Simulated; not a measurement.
# B4Fe4Ho2, a composed functional: a self-consistent calculation at fixed positions

Program: an electronic-structure code (development build), plane waves with its own PAW datasets. The cell is a slab in vacuum. It was generated, and needn't be a real material.

## Input

Lengths are in Å, energies in eV and positions fractional. Keys for the starting density, mixing and convergence are left out.

```yaml
crystal:
  lattice:
    - [3.529629, 0.0, 0.0]
    - [1.794017, 5.0478, 0.0]
    - [0.0, 0.0, 23.07280764]
  atoms:
    - { symbol: B, position: [0.510605, 0.132027, 0.40328622] }
    - { symbol: B, position: [0.503182, 0.895247, 0.55068177] }
    - { symbol: B, position: [0.634155, 0.717075, 0.36839903] }
    - { symbol: B, position: [0.74265, 0.479814, 0.50659531] }
    - { symbol: Fe, position: [0.322285, 0.297216, 0.49830808], spin: 4.0 }
    - { symbol: Fe, position: [0.430313, 0.012907, 0.63160097], spin: 4.0 }
    - { symbol: Fe, position: [0.839117, 0.370904, 0.42614693], spin: 4.0 }
    - { symbol: Fe, position: [0.91782, 0.099396, 0.56758581], spin: 4.0 }
    - { symbol: Ho, position: [0.117631, 0.870056, 0.45991022], spin: 4.0 }
    - { symbol: Ho, position: [0.15824, 0.592844, 0.59355927], spin: 4.0 }
kpoints:
  mp_grid: { grid: [5, 4, 1], shift: [0.5, 0.5, 0.0] }
magnetization:
  spin_polarized: true
scf:
  occupations: { method: fermi_dirac }
hamiltonian:
  pseudopotentials: { kind: paw }
  xc:
    exchange: { pbe: { weight: 1.0, kappa: 0.935, mu: 0.2662 } }
    correlation: { pbe: 1.0 }
efield:
  axis: 3
  dipole_correction: true
basis:
  ecutwfc: 420
```

## Result

- Free energy: -41384.3533 eV per cell, -4138.4353 eV per atom (its zero depends on the PAW datasets)
- Energy extrapolated to zero smearing: -41384.1710 eV per cell
- Valence electrons: 118
- k-points at the start of the run: 10
- Spin: collinear
- Total spin moment of the cell: about 12.5 μB

Electrons near each atom are the smooth valence density's integral over a sphere (radii in Å: B 1.15, Fe 1.40, Ho 1.40). The spheres may overlap, only waves up to 11 Å⁻¹ are summed, and the values aren't ionic charges. The spin moments are the program's own, from other spheres that don't overlap.

| Atom | Electrons | Spin moment, μB |
|---|---|---|
| B 1 | 2.57 | -0.06 |
| B 2 | 3.08 | -0.09 |
| B 3 | 2.19 | -0.13 |
| B 4 | 3.10 | -0.06 |
| Fe 5 | 16.38 | 0.95 |
| Fe 6 | 15.73 | 2.05 |
| Fe 7 | 16.17 | 1.00 |
| Fe 8 | 16.29 | 1.28 |
| Ho 9 | 19.10 | 3.71 |
| Ho 10 | 19.11 | 3.61 |

Long-wave Fourier components of the smooth valence density, as its integral over the cell times exp(-iG·r), in electrons:

| h k l | d, Å | Re | Im |
|---|---|---|---|
| 0 0 1 | 23.073 | -103 | 14.5 |
| 0 0 2 | 11.536 | 65.3 | -19.8 |
| 0 0 3 | 7.691 | -22.2 | 12.5 |
| 0 0 4 | 5.768 | -9.77 | 3.22 |
| 0 1 0 | 5.048 | 9.65 | -9.10 |
| 0 1 1 | 4.931 | -9.44 | 17.6 |
| 0 1 -1 | 4.931 | -4.47 | 1.11 |
| 0 1 2 | 4.625 | 5.13 | -20.8 |
| 0 1 -2 | 4.625 | -3.01 | 1.22 |
| 0 0 5 | 4.615 | 23.0 | -19.0 |
| 0 1 3 | 4.220 | -0.55 | 16.3 |
| 0 1 -3 | 4.220 | 7.04 | 2.83 |
| 0 0 6 | 3.845 | -20.5 | 27.3 |
| 0 1 4 | 3.799 | -1.57 | -7.15 |

This state isn't known to be the ground state. An open f shell has many self-consistent states, and a run often ends in a higher one.
